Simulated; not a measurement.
# K4AuAgSb2, PBE: a self-consistent calculation at fixed positions

Program: an electronic-structure code (development build), plane waves with its own PAW datasets. The cell is a crystal's, with a point defect. It was generated, and needn't be a real material.

## Input

Lengths are in Å, energies in eV and positions fractional. Keys for the starting density, mixing and convergence are left out.

```yaml
crystal:
  lattice:
    - [5.334021, 4.152351, -0.071677]
    - [5.472949, -4.32731, -0.004071]
    - [0.045565, 0.051215, -6.154688]
  atoms:
    - { symbol: K, position: [0.674595, 0.980942, 0.774157] }
    - { symbol: K, position: [0.327568, 0.029984, 0.259192] }
    - { symbol: K, position: [0.977292, 0.678338, 0.257531] }
    - { symbol: K, position: [0.012075, 0.318438, 0.737652] }
    - { symbol: Au, position: [0.490669, 0.510585, 0.015868] }
    - { symbol: Ag, position: [0.493406, 0.505368, 0.513701] }
    - { symbol: Sb, position: [0.236487, 0.754956, 0.738172] }
    - { symbol: Sb, position: [0.768443, 0.229842, 0.257168] }
kpoints:
  mp_grid: { grid: [3, 3, 3], shift: [0.0, 0.5, 0.0] }
magnetization:
  spin_polarized: false
scf:
  occupations: { method: fermi_dirac }
  lower_state_search: "off"
hamiltonian:
  pseudopotentials: { kind: paw }
  xc: pbe
basis:
  ecutwfc: 420
```

## Result

- Free energy: -39863.4908 eV per cell, -4982.9364 eV per atom (its zero depends on the PAW datasets)
- Energy extrapolated to zero smearing: -39863.4904 eV per cell
- Valence electrons: 104
- k-points at the start of the run: 14
- Spin: not polarised

Electrons near each atom are the smooth valence density's integral over a sphere (radii in Å: K 1.40, Au 1.40, Ag 1.40, Sb 1.40). The spheres may overlap, only waves up to 11 Å⁻¹ are summed, and the values aren't ionic charges.

| Atom | Electrons |
|---|---|
| K 1 | 7.83 |
| K 2 | 7.83 |
| K 3 | 7.83 |
| K 4 | 7.83 |
| Au 5 | 17.76 |
| Ag 6 | 18.09 |
| Sb 7 | 13.20 |
| Sb 8 | 13.13 |

Long-wave Fourier components of the smooth valence density, as its integral over the cell times exp(-iG·r), in electrons:

| h k l | d, Å | Re | Im |
|---|---|---|---|
| 0 1 0 | 6.777 | -23.8 | 1.23 |
| 1 0 0 | 6.564 | -23.6 | -1.19 |
| 0 0 1 | 6.154 | -2.06 | -0.34 |
| 1 1 0 | 5.401 | 42.2 | 0.83 |
| 0 1 -1 | 4.565 | 14.7 | 1.33 |
| 0 1 1 | 4.546 | -11.9 | -0.30 |
| 1 0 1 | 4.539 | 12.3 | 1.28 |
| 1 0 -1 | 4.441 | -13.6 | 1.36 |
| 1 -1 0 | 4.238 | -0.74 | 4.23 |
| 1 1 1 | 4.089 | -1.63 | 1.72 |
| 1 1 -1 | 4.030 | -1.93 | 0.23 |
| 1 -1 1 | 3.518 | -17.3 | 0.70 |
| 1 -1 -1 | 3.463 | 18.0 | 2.34 |
| 0 2 0 | 3.388 | 10.8 | -5.36 |

This state isn't known to be the ground state.
